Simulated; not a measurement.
# K3Au3Sb2, PBE: a self-consistent calculation at fixed positions

Program: an electronic-structure code (development build), plane waves with its own PAW datasets. The cell is a crystal's, with a point defect. It was generated, and needn't be a real material.

## Input

Lengths are in Å, energies in eV and positions fractional. Keys for the starting density, mixing and convergence are left out.

```yaml
crystal:
  lattice:
    - [6.145407, -0.026619, -0.01866]
    - [-3.095756, 5.33831, -0.063406]
    - [-3.101984, 1.691105, 7.277191]
  atoms:
    - { symbol: K, position: [0.507362, 0.527619, 0.472245] }
    - { symbol: Au, position: [0.489377, 0.998196, 0.981829] }
    - { symbol: Sb, position: [0.033951, 0.532082, 0.987962] }
    - { symbol: Au, position: [0.460164, 0.48893, 0.996775] }
    - { symbol: Sb, position: [0.285286, 0.820117, 0.74666] }
    - { symbol: Au, position: [0.795552, 0.231263, 0.28876] }
    - { symbol: K, position: [0.069191, 0.903519, 0.226117] }
    - { symbol: K, position: [0.876188, 0.056318, 0.758461] }
kpoints:
  mp_grid: { grid: [4, 4, 3], shift: [0.0, 0.5, 0.5] }
magnetization:
  spin_polarized: false
scf:
  occupations: { method: fermi_dirac }
  lower_state_search: "off"
hamiltonian:
  pseudopotentials: { kind: paw }
  xc: pbe
basis:
  ecutwfc: 420
```

## Result

- Free energy: -57029.0193 eV per cell, -7128.6274 eV per atom (its zero depends on the PAW datasets)
- Energy extrapolated to zero smearing: -57028.9626 eV per cell
- Valence electrons: 114
- k-points at the start of the run: 24
- Spin: not polarised

Electrons near each atom are the smooth valence density's integral over a sphere (radii in Å: K 1.40, Au 1.40, Sb 1.40). The spheres may overlap, only waves up to 11 Å⁻¹ are summed, and the values aren't ionic charges.

| Atom | Electrons |
|---|---|
| K 1 | 7.81 |
| Au 2 | 18.19 |
| Sb 3 | 13.26 |
| Au 4 | 17.84 |
| Sb 5 | 13.79 |
| Au 6 | 17.77 |
| K 7 | 7.86 |
| K 8 | 7.89 |

Long-wave Fourier components of the smooth valence density, as its integral over the cell times exp(-iG·r), in electrons:

| h k l | d, Å | Re | Im |
|---|---|---|---|
| 0 0 1 | 7.290 | 37.5 | -1.40 |
| 0 1 0 | 5.205 | 0.70 | -0.62 |
| 1 -1 -1 | 5.180 | -11.2 | 0.95 |
| 1 0 0 | 5.131 | -13.2 | -1.88 |
| 1 -1 0 | 4.816 | -25.0 | 6.84 |
| 1 0 -1 | 4.806 | -31.0 | -3.00 |
| 0 1 1 | 4.736 | -24.0 | 10.1 |
| 0 1 -1 | 3.867 | 13.6 | -1.40 |
| 1 -1 -2 | 3.806 | 16.6 | 7.96 |
| 1 0 1 | 3.771 | 5.91 | -17.3 |
| 0 0 2 | 3.645 | 8.62 | 12.1 |
| 1 0 -2 | 3.406 | -23.7 | -5.68 |
| 1 -1 1 | 3.398 | -14.1 | -1.98 |
| 0 1 2 | 3.336 | -22.6 | 2.38 |

This state isn't known to be the ground state.
